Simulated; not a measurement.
# NaYSe2, a composed functional: a self-consistent calculation at fixed positions

Program: an electronic-structure code (development build), plane waves with its own PAW datasets. The cell is a known structure type with other elements put in, then strained and with its atoms displaced. It was generated, and needn't be a real material.

## Input

Lengths are in Å, energies in eV and positions fractional. Keys for the starting density, mixing and convergence are left out.

```yaml
crystal:
  lattice:
    - [4.099126, -0.003271, -0.001947]
    - [-2.052396, 3.560299, 0.002296]
    - [-2.053728, 1.190379, 6.799674]
  atoms:
    - { symbol: Na, position: [0.99407, 0.962685, 0.020104] }
    - { symbol: "Y", position: [0.54697, 0.440141, 0.506654] }
    - { symbol: Se, position: [0.189507, 0.727436, 0.724991] }
    - { symbol: Se, position: [0.794603, 0.232403, 0.297119] }
kpoints:
  mp_grid: { grid: [5, 5, 3], shift: [0.5, 0.0, 0.0] }
magnetization:
  spin_polarized: false
scf:
  occupations: { method: fermi_dirac, width: 0.0158 }
  lower_state_search: "off"
hamiltonian:
  pseudopotentials: { kind: paw }
  xc: { exchange: r2scan, correlation: pbe }
basis:
  ecutwfc: 500
```

## Result

- Free energy: -16310.8008 eV per cell, -4077.7002 eV per atom (its zero depends on the PAW datasets)
- Energy extrapolated to zero smearing: -16310.8008 eV per cell
- Valence electrons: 52
- k-points at the start of the run: 38
- Spin: not polarised

Electrons near each atom are the smooth valence density's integral over a sphere (radii in Å: Na 1.40, Y 1.40, Se 1.40). The spheres may overlap, only waves up to 11 Å⁻¹ are summed, and the values aren't ionic charges.

| Atom | Electrons |
|---|---|
| Na 1 | 8.21 |
| Y 2 | 8.97 |
| Se 3 | 15.28 |
| Se 4 | 15.29 |

Long-wave Fourier components of the smooth valence density, as the integral over the cell of the density times exp(-iG·r), in electrons:

| h k l | d, Å | Re | Im |
|---|---|---|---|
| 0 0 1 | 6.798 | -7.57 | -0.18 |
| 0 1 0 | 3.505 | 0.78 | -0.67 |
| 1 -1 -1 | 3.502 | -0.02 | 3.12 |
| 1 0 0 | 3.497 | 9.03 | 2.44 |
| 0 0 2 | 3.399 | -8.40 | 0.71 |
| 0 1 1 | 3.361 | -10.4 | 1.40 |
| 1 -1 0 | 3.355 | -10.9 | -3.36 |
| 1 0 -1 | 3.353 | -10.7 | -3.16 |
| 1 -1 -2 | 2.917 | 32.1 | -1.08 |
| 0 1 -1 | 2.917 | 31.5 | 8.47 |
| 1 0 1 | 2.913 | 29.5 | -2.59 |
| 0 1 2 | 2.683 | 11.2 | -1.57 |
| 1 0 -2 | 2.678 | 4.07 | 3.28 |
| 1 -1 1 | 2.678 | 12.9 | -0.48 |

This state isn't known to be the ground state.
